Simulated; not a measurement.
# B2Br6Si, a composed functional: a self-consistent calculation at fixed positions

Program: an electronic-structure code (development build), plane waves with its own PAW datasets. The cell is a crystal's, with a point defect. It was generated, and needn't be a real material.

## Input

Lengths are in Å, energies in eV and positions fractional. Keys for the starting density, mixing and convergence are left out.

```yaml
crystal:
  lattice:
    - [6.679784, 0.032761, -0.021588]
    - [-3.31152, 5.717302, 0.060145]
    - [-0.022985, 0.060674, 7.051007]
  atoms:
    - { symbol: B, position: [0.312161, 0.651162, 0.240667] }
    - { symbol: B, position: [0.657942, 0.332774, 0.75381] }
    - { symbol: Br, position: [0.053515, 0.367301, 0.248593] }
    - { symbol: Br, position: [0.668631, 0.04176, 0.745031] }
    - { symbol: Br, position: [0.636741, 0.689802, 0.25317] }
    - { symbol: Br, position: [0.951875, 0.643785, 0.746112] }
    - { symbol: Br, position: [0.326959, 0.957919, 0.244981] }
    - { symbol: Br, position: [0.362485, 0.319182, 0.748753] }
    - { symbol: Si, position: [0.996304, 0.039652, 0.995021] }
kpoints:
  mp_grid: { grid: [3, 3, 3], shift: [0.0, 0.5, 0.0] }
magnetization:
  spin_polarized: false
scf:
  occupations: { method: gaussian, width: 0.0809 }
  lower_state_search: "off"
hamiltonian:
  pseudopotentials: { kind: paw }
  xc: { exchange: { pbe: 0.69, b88: 0.31 }, correlation: pbe }
basis:
  ecutwfc: 420
```

## Result

- Free energy: -17668.6653 eV per cell, -1963.1850 eV per atom (its zero depends on the PAW datasets)
- Energy extrapolated to zero smearing: -17668.6539 eV per cell
- Valence electrons: 52
- k-points at the start of the run: 14
- Spin: not polarised

Electrons near each atom are the smooth valence density's integral over a sphere (radii in Å: B 1.15, Br 1.40, Si 1.40). The spheres may overlap, only waves up to 11 Å⁻¹ are summed, and the values aren't ionic charges.

| Atom | Electrons |
|---|---|
| B 1 | 3.03 |
| B 2 | 2.91 |
| Br 3 | 6.29 |
| Br 4 | 6.15 |
| Br 5 | 6.09 |
| Br 6 | 6.10 |
| Br 7 | 6.14 |
| Br 8 | 6.18 |
| Si 9 | 2.76 |

Long-wave Fourier components of the smooth valence density, as its integral over the cell times exp(-iG·r), in electrons:

| h k l | d, Å | Re | Im |
|---|---|---|---|
| 0 0 1 | 7.050 | 3.00 | 0.09 |
| 1 0 0 | 5.797 | -1.47 | -0.38 |
| 1 -1 0 | 5.747 | -0.89 | 0.69 |
| 0 1 0 | 5.733 | -0.73 | -0.30 |
| 1 -1 -1 | 4.486 | -6.23 | 0.20 |
| 0 1 1 | 4.486 | 9.37 | -0.36 |
| 1 0 1 | 4.484 | -5.43 | -0.59 |
| 1 0 -1 | 4.471 | 9.60 | -0.14 |
| 1 -1 1 | 4.423 | 9.87 | 0.88 |
| 0 1 -1 | 4.411 | -5.12 | -0.73 |
| 0 0 2 | 3.525 | -23.1 | -0.62 |
| 2 -1 0 | 3.340 | -4.03 | 0.55 |
| 1 1 0 | 3.332 | -6.04 | 0.50 |
| 1 -2 0 | 3.303 | -5.44 | 0.32 |

This state isn't known to be the ground state.
